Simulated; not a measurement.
# Se2ErRb, r2SCAN +U: a self-consistent calculation at fixed positions

Program: an electronic-structure code (development build), plane waves with its own PAW datasets. The cell is strained, with displaced atoms. It was generated, and needn't be a real material.

## Input

Lengths are in Å, energies in eV and positions fractional. Keys for the starting density, mixing and convergence are left out.

```yaml
crystal:
  lattice:
    - [4.197089, 0.013011, -0.0097]
    - [-2.087277, 3.686612, 0.06921]
    - [-0.025862, -2.321484, 7.905107]
  atoms:
    - { symbol: Se, position: [0.16453, 0.401635, 0.679572] }
    - { symbol: Se, position: [0.834549, 0.654075, 0.295198] }
    - { symbol: Er, position: [0.454272, 0.021396, 0.492135], spin: 0.9 }
    - { symbol: Rb, position: [0.950507, 0.911998, 0.003193] }
kpoints:
  mp_grid: { grid: [5, 5, 3], shift: [0.0, 0.0, 0.5] }
magnetization:
  spin_polarized: true
  magnetic_field: -32.17
scf:
  occupations: { method: fermi_dirac }
hamiltonian:
  pseudopotentials: { kind: paw }
  xc: r2scan
  hubbard:
    projectors: all-electron-ortho-atomic
    sites: [{ species: Er, l: f, u_eff: 7.42 }]
basis:
  ecutwfc: 500
```

## Result

- Free energy: -26340.7612 eV per cell, -6585.1903 eV per atom (its zero depends on the PAW datasets)
- Energy extrapolated to zero smearing: -26340.7612 eV per cell
- Valence electrons: 63
- k-points at the start of the run: 38
- Spin: collinear
- Total spin moment of the cell: about -3.0 μB

Electrons near each atom are the smooth valence density's integral over a sphere (radii in Å: Se 1.40, Er 1.40, Rb 1.40). The spheres may overlap, only waves up to 11 Å⁻¹ are summed, and the values aren't ionic charges. The spin moments are the program's own, from other spheres that don't overlap.

| Atom | Electrons | Spin moment, μB |
|---|---|---|
| Se 1 | 15.18 | 0.02 |
| Se 2 | 15.24 | 0.02 |
| Er 3 | 19.76 | -3.01 |
| Rb 4 | 7.51 | 0.00 |

Eigenvalues of the Hubbard occupation matrices (spin up; spin down):

- Er 3 4f: 0.00 0.00 0.01 1.00 1.00 1.00 1.00; 1.00 1.00 1.00 1.00 1.00 1.00 1.00

Long-wave Fourier components of the smooth valence density, as its integral over the cell times exp(-iG·r), in electrons:

| h k l | d, Å | Re | Im |
|---|---|---|---|
| 0 0 1 | 7.944 | -23.2 | -2.00 |
| 0 0 2 | 3.972 | 3.12 | -1.59 |
| 0 1 -1 | 3.629 | -21.3 | 8.27 |
| 1 0 0 | 3.623 | 2.19 | -2.91 |
| 1 -1 0 | 3.609 | -3.31 | -6.64 |
| 0 1 0 | 3.562 | 3.18 | 3.52 |
| 1 0 -1 | 3.485 | -3.75 | 7.13 |
| 1 -1 1 | 3.459 | -4.40 | -0.23 |
| 1 0 1 | 3.136 | 32.1 | 7.26 |
| 1 -1 -1 | 3.136 | 36.3 | 6.18 |
| 0 1 -2 | 3.090 | 39.0 | -8.32 |
| 0 1 1 | 2.969 | 9.18 | 1.41 |
| 1 0 -2 | 2.884 | -5.97 | -1.94 |
| 1 -1 2 | 2.863 | 0.75 | -4.85 |

This state isn't known to be the ground state. An open f shell has many self-consistent states, and a run often ends in a higher one.
